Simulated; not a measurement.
# RbF3V, r2SCAN with spin-orbit coupling: a self-consistent calculation at fixed positions

Program: an electronic-structure code (development build), plane waves with its own PAW datasets. The cell is strained, with displaced atoms. It was generated, and needn't be a real material.

## Input

Lengths are in Å, energies in eV and positions fractional. Keys for the starting density, mixing and convergence are left out.

```yaml
crystal:
  lattice:
    - [4.094369, -0.008685, -0.069462]
    - [-0.008685, 4.266165, 0.008384]
    - [-0.069462, 0.008384, 4.280875]
  atoms:
    - { symbol: Rb, position: [0.998389, 0.005974, 0.992101] }
    - { symbol: F, position: [0.492892, 0.487718, 0.002687] }
    - { symbol: F, position: [0.995048, 0.493195, 0.50372] }
    - { symbol: F, position: [0.497888, 0.00359, 0.501934] }
    - { symbol: V, position: [0.508128, 0.508798, 0.514225], spin: 2, spin_axis: [0.99985, -0.00212, -0.01696] }
kpoints:
  mp_grid: { grid: [5, 4, 4], shift: [0.5, 0.0, 0.5] }
magnetization:
  noncollinear: true
  spin_orbit: true
scf:
  occupations: { method: fermi_dirac, width: 0.0154 }
hamiltonian:
  pseudopotentials: { kind: paw_fr }
  xc: r2scan
basis:
  ecutwfc: 500
```

## Result

- Free energy: -8625.9242 eV per cell, -1725.1848 eV per atom (its zero depends on the PAW datasets)
- Energy extrapolated to zero smearing: -8625.9242 eV per cell
- Valence electrons: 43
- k-points at the start of the run: 80
- Spin: spinor wavefunctions
- Total spin moment of the cell: about (3.0, 0.0, -0.1) μB

Electrons near each atom are the smooth valence density's integral over a sphere (radii in Å: Rb 1.40, F 0.96, V 1.40). The spheres may overlap, only waves up to 11 Å⁻¹ are summed, and the values aren't ionic charges. The spin moments are the program's own, under a smooth weight round each atom that overlaps its neighbours', so an atom can show some of a neighbour's spin and they needn't add up to the total.

| Atom | Electrons | Spin moment (x, y, z), μB |
|---|---|---|
| Rb 1 | 7.48 | 0.00, 0.00, 0.00 |
| F 2 | 6.75 | 0.17, 0.00, 0.00 |
| F 3 | 6.77 | 0.24, 0.00, 0.00 |
| F 4 | 6.75 | 0.18, 0.00, 0.00 |
| V 5 | 12.17 | 2.44, -0.01, -0.04 |

Long-wave Fourier components of the smooth valence density, as its integral over the cell times exp(-iG·r), in electrons:

| h k l | d, Å | Re | Im |
|---|---|---|---|
| 0 0 1 | 4.279 | -10.5 | 1.31 |
| 0 1 0 | 4.266 | -10.5 | -0.56 |
| 1 0 0 | 4.093 | -10.4 | 0.40 |
| 0 1 1 | 3.027 | 7.00 | -1.21 |
| 0 1 -1 | 3.015 | 7.04 | -0.17 |
| 1 0 -1 | 3.008 | 7.04 | -0.34 |
| 1 -1 0 | 2.959 | 6.90 | -0.08 |
| 1 1 0 | 2.947 | 6.80 | -0.69 |
| 1 0 1 | 2.910 | 6.68 | -1.11 |
| 1 -1 -1 | 2.465 | 10.5 | -0.48 |
| 1 1 -1 | 2.452 | 10.3 | 1.06 |
| 1 -1 1 | 2.404 | 10.2 | 0.60 |
| 1 1 1 | 2.404 | 10.3 | 2.11 |
| 0 0 2 | 2.139 | 21.3 | -1.36 |

This state isn't known to be the ground state.
